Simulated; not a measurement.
# Y2Ru4Ge4, BLYP: a self-consistent calculation at fixed positions

Program: an electronic-structure code (development build), plane waves with its own PAW datasets. The cell is strained, with displaced atoms. It was generated, and needn't be a real material.

## Input

Lengths are in Å, energies in eV and positions fractional. Keys for the starting density, mixing and convergence are left out.

```yaml
crystal:
  lattice:
    - [-2.120786, 2.101448, 4.941149]
    - [4.26308, 0.015284, 0.002673]
    - [2.151355, 6.368684, -4.955654]
  atoms:
    - { symbol: "Y", position: [0.018762, 0.020818, 0.989648] }
    - { symbol: "Y", position: [0.494875, 0.981355, 0.502411] }
    - { symbol: Ru, position: [0.130507, 0.215574, 0.629609] }
    - { symbol: Ru, position: [0.619512, 0.197719, 0.140654] }
    - { symbol: Ru, position: [0.387761, 0.757152, 0.867024] }
    - { symbol: Ru, position: [0.868796, 0.74887, 0.390987] }
    - { symbol: Ge, position: [0.054963, 0.389092, 0.29842] }
    - { symbol: Ge, position: [0.520385, 0.32231, 0.799671] }
    - { symbol: Ge, position: [0.420712, 0.613959, 0.196788] }
    - { symbol: Ge, position: [0.957906, 0.624945, 0.670925] }
kpoints:
  mp_grid: { grid: [4, 5, 3], shift: [0.0, 0.5, 0.5] }
magnetization:
  spin_polarized: false
scf:
  occupations: { method: fermi_dirac }
  lower_state_search: "off"
hamiltonian:
  pseudopotentials: { kind: paw }
  xc: blyp
basis:
  ecutwfc: 420
```

## Result

- Free energy: -48516.5572 eV per cell, -4851.6557 eV per atom (its zero depends on the PAW datasets)
- Energy extrapolated to zero smearing: -48516.4708 eV per cell
- Valence electrons: 142
- k-points at the start of the run: 31
- Spin: not polarised

Electrons near each atom are the smooth valence density's integral over a sphere (radii in Å: Y 1.40, Ru 1.40, Ge 1.40). The spheres may overlap, only waves up to 11 Å⁻¹ are summed, and the values aren't ionic charges.

| Atom | Electrons |
|---|---|
| Y 1 | 8.80 |
| Y 2 | 8.83 |
| Ru 3 | 15.60 |
| Ru 4 | 15.29 |
| Ru 5 | 15.46 |
| Ru 6 | 15.47 |
| Ge 7 | 13.47 |
| Ge 8 | 13.78 |
| Ge 9 | 13.51 |
| Ge 10 | 13.83 |

Long-wave Fourier components of the smooth valence density, as its integral over the cell times exp(-iG·r), in electrons:

| h k l | d, Å | Re | Im |
|---|---|---|---|
| 0 0 1 | 7.796 | -4.18 | 0.82 |
| 1 0 0 | 5.195 | -1.42 | -5.92 |
| 1 0 -1 | 4.946 | -39.2 | -2.61 |
| 0 1 0 | 3.917 | -9.16 | -1.16 |
| 1 -1 -1 | 3.913 | -22.6 | 1.24 |
| 0 0 2 | 3.898 | -21.1 | -2.69 |
| 1 0 1 | 3.888 | -13.2 | -3.60 |
| 0 1 1 | 3.749 | 4.23 | 0.03 |
| 1 -1 0 | 3.727 | -3.29 | 1.47 |
| 1 0 -2 | 3.590 | 6.54 | 7.67 |
| 1 -1 -2 | 3.305 | 6.09 | -5.46 |
| 0 1 -1 | 3.294 | 1.73 | -7.93 |
| 0 1 2 | 3.015 | 9.33 | 6.04 |
| 1 -1 1 | 2.994 | 11.3 | 8.73 |

This state isn't known to be the ground state.
